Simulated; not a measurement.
# Sb2Ni2Tb2, r2SCAN: a self-consistent calculation at fixed positions

Program: an electronic-structure code (development build), plane waves with its own PAW datasets. The cell is strained, with displaced atoms. It was generated, and needn't be a real material.

## Input

Lengths are in Å, energies in eV and positions fractional. Keys for the starting density, mixing and convergence are left out.

```yaml
crystal:
  lattice:
    - [-3.145075, -0.129958, 2.984636]
    - [3.315942, -0.018622, 3.155504]
    - [0.111336, 6.109068, -0.148581]
  atoms:
    - { symbol: Sb, position: [0.998344, 0.991912, 0.991137] }
    - { symbol: Sb, position: [0.486854, 0.502556, 0.493867] }
    - { symbol: Ni, position: [0.999072, 0.498353, 0.237949] }
    - { symbol: Ni, position: [0.501113, 0.988562, 0.763661] }
    - { symbol: Tb, position: [0.009018, 0.001746, 0.493907] }
    - { symbol: Tb, position: [0.478629, 0.494375, 0.011068] }
kpoints:
  mp_grid: { grid: [4, 4, 3], shift: [0.5, 0.5, 0.0] }
magnetization:
  spin_polarized: false
scf:
  occupations: { method: fermi_dirac }
  lower_state_search: standard
hamiltonian:
  pseudopotentials: { kind: paw }
  xc: r2scan
basis:
  ecutwfc: 500
```

## Result

- Free energy: -44596.3700 eV per cell, -7432.7283 eV per atom (its zero depends on the PAW datasets)
- Energy extrapolated to zero smearing: -44596.3047 eV per cell
- Valence electrons: 104
- k-points at the start of the run: 24
- Spin: not polarised

Electrons near each atom are the smooth valence density's integral over a sphere (radii in Å: Sb 1.40, Ni 1.38, Tb 1.40). The spheres may overlap, only waves up to 11 Å⁻¹ are summed, and the values aren't ionic charges.

| Atom | Electrons |
|---|---|
| Sb 1 | 13.38 |
| Sb 2 | 13.33 |
| Ni 3 | 17.96 |
| Ni 4 | 17.91 |
| Tb 5 | 16.95 |
| Tb 6 | 17.04 |

Long-wave Fourier components of the smooth valence density, as its integral over the cell times exp(-iG·r), in electrons:

| h k l | d, Å | Re | Im |
|---|---|---|---|
| 0 0 1 | 6.101 | 2.68 | -1.56 |
| 0 1 0 | 4.571 | -0.06 | 1.07 |
| 1 0 0 | 4.324 | 0.14 | -3.39 |
| 0 1 -1 | 3.677 | -4.44 | -31.0 |
| 0 1 1 | 3.640 | -6.98 | 31.1 |
| 1 0 -1 | 3.633 | -5.67 | 28.2 |
| 1 0 1 | 3.432 | -5.96 | -27.7 |
| 1 -1 0 | 3.225 | 15.0 | 2.37 |
| 1 1 0 | 3.064 | 13.8 | 1.22 |
| 0 0 2 | 3.050 | 14.0 | 1.23 |
| 1 -1 -1 | 2.896 | -1.33 | 1.54 |
| 1 -1 1 | 2.808 | -3.03 | -0.48 |
| 1 1 -1 | 2.795 | -3.05 | 3.42 |
| 1 1 1 | 2.685 | -1.52 | 1.39 |

This state isn't known to be the ground state.
